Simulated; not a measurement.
# H4K2N2, r2SCAN: a self-consistent calculation at fixed positions

Program: an electronic-structure code (development build), plane waves with its own PAW datasets. The cell matches entry 1537494 of the Crystallography Open Database, at 1.034 times its volume per atom.

## Input

Lengths are in Å, energies in eV and positions fractional. Keys for the starting density, mixing and convergence are left out.

```yaml
crystal:
  lattice:
    - [4.637379, 0.0, 0.0]
    - [0.0, 3.947738, 0.0]
    - [-0.635915, 0.0, 6.260502]
  atoms:
    - { symbol: H, position: [0.29, 0.04, 0.88] }
    - { symbol: H, position: [0.71, 0.54, 0.12] }
    - { symbol: H, position: [0.71, 0.96, 0.12] }
    - { symbol: H, position: [0.29, 0.46, 0.88] }
    - { symbol: K, position: [0.228, 0.25, 0.295] }
    - { symbol: K, position: [0.772, 0.75, 0.705] }
    - { symbol: "N", position: [0.289, 0.25, 0.778] }
    - { symbol: "N", position: [0.711, 0.75, 0.222] }
kpoints:
  mp_grid: { grid: [4, 5, 3], shift: [0.5, 0.0, 0.0] }
magnetization:
  spin_polarized: false
scf:
  occupations: { method: gaussian, width: 0.0904 }
  lower_state_search: "off"
hamiltonian:
  pseudopotentials: { kind: paw }
  xc: r2scan
basis:
  ecutwfc: 500
```

## Result

- Free energy: -3921.5264 eV per cell, -490.1908 eV per atom (its zero depends on the PAW datasets)
- Energy extrapolated to zero smearing: -3921.5264 eV per cell
- Valence electrons: 32
- k-points at the start of the run: 18
- Spin: not polarised

Electrons near each atom are the smooth valence density's integral over a sphere (radii in Å: H 0.66, K 1.40, N 1.02). The spheres may overlap, only waves up to 11 Å⁻¹ are summed, and the values aren't ionic charges.

| Atom | Electrons |
|---|---|
| H 1 | 0.93 |
| H 2 | 0.93 |
| H 3 | 0.93 |
| H 4 | 0.93 |
| K 5 | 7.82 |
| K 6 | 7.82 |
| N 7 | 5.13 |
| N 8 | 5.13 |

Long-wave Fourier components of the smooth valence density, as its integral over the cell times exp(-iG·r), in electrons:

| h k l | d, Å | Re | Im |
|---|---|---|---|
| 0 0 1 | 6.261 | -0.10 | 0.00 |
| 1 0 0 | 4.614 | -1.07 | 0.00 |
| 1 0 -1 | 3.907 | 0.52 | 0.00 |
| 1 0 1 | 3.547 | -2.97 | 0.00 |
| 0 1 1 | 3.339 | -2.32 | 0.00 |
| 0 1 -1 | 3.339 | 2.32 | 0.00 |
| 0 0 2 | 3.130 | -15.8 | 0.00 |
| 1 1 0 | 2.999 | -17.6 | 0.00 |
| 1 -1 0 | 2.999 | 17.6 | 0.00 |
| 1 1 -1 | 2.777 | 4.06 | 0.00 |
| 1 -1 -1 | 2.777 | -4.06 | 0.00 |
| 1 0 -2 | 2.721 | -8.60 | 0.00 |
| 1 1 1 | 2.638 | -1.67 | 0.00 |
| 1 -1 1 | 2.638 | 1.67 | 0.00 |

This state isn't known to be the ground state.
